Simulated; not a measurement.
# TlAlF4, PBE: a self-consistent calculation at fixed positions

Program: an electronic-structure code (development build), plane waves with its own PAW datasets. The cell matches entry 1010158 of the Crystallography Open Database, at 0.980 times its volume per atom.

## Input

Lengths are in Å, energies in eV and positions fractional. Keys for the starting density, mixing and convergence are left out.

```yaml
crystal:
  lattice:
    - [3.58566, 0.0, 0.0]
    - [0.0, 3.58566, 0.0]
    - [0.0, 0.0, 6.327051]
  atoms:
    - { symbol: Tl, position: [0.0, 0.0, 0.0] }
    - { symbol: Al, position: [0.5, 0.5, 0.5] }
    - { symbol: F, position: [0.5, 0.0, 0.5] }
    - { symbol: F, position: [0.0, 0.5, 0.5] }
    - { symbol: F, position: [0.5, 0.5, 0.215] }
    - { symbol: F, position: [0.5, 0.5, 0.785] }
kpoints:
  mp_grid: { grid: [5, 5, 3], shift: [0.0, 0.0, 0.0] }
magnetization:
  spin_polarized: false
scf:
  occupations: { method: fermi_dirac }
  lower_state_search: "off"
hamiltonian:
  pseudopotentials: { kind: paw }
  xc: pbe
basis:
  ecutwfc: 420
```

## Result

- Free energy: -15221.7163 eV per cell, -2536.9527 eV per atom (its zero depends on the PAW datasets)
- Energy extrapolated to zero smearing: -15221.7163 eV per cell
- Valence electrons: 44
- k-points at the start of the run: 12
- Spin: not polarised

Electrons near each atom are the smooth valence density's integral over a sphere (radii in Å: Tl 1.40, Al 1.40, F 0.96). The spheres may overlap, only waves up to 11 Å⁻¹ are summed, and the values aren't ionic charges.

| Atom | Electrons |
|---|---|
| Tl 1 | 11.11 |
| Al 2 | 4.84 |
| F 3 | 6.84 |
| F 4 | 6.84 |
| F 5 | 6.75 |
| F 6 | 6.75 |

Long-wave Fourier components of the smooth valence density, as its integral over the cell times exp(-iG·r), in electrons:

| h k l | d, Å | Re | Im |
|---|---|---|---|
| 0 0 1 | 6.327 | -1.36 | 0.00 |
| 0 1 0 | 3.586 | -4.55 | 0.00 |
| 1 0 0 | 3.586 | -4.55 | 0.00 |
| 0 0 2 | 3.163 | 8.81 | 0.00 |
| 0 1 1 | 3.119 | 5.21 | 0.00 |
| 0 1 -1 | 3.119 | 5.21 | 0.00 |
| 1 0 1 | 3.119 | 5.21 | 0.00 |
| 1 0 -1 | 3.119 | 5.21 | 0.00 |
| 1 1 0 | 2.535 | 5.82 | 0.00 |
| 1 -1 0 | 2.535 | 5.82 | 0.00 |
| 0 1 2 | 2.372 | 13.7 | 0.00 |
| 0 1 -2 | 2.372 | 13.7 | 0.00 |
| 1 0 2 | 2.372 | 13.7 | 0.00 |
| 1 0 -2 | 2.372 | 13.7 | 0.00 |

This state isn't known to be the ground state.
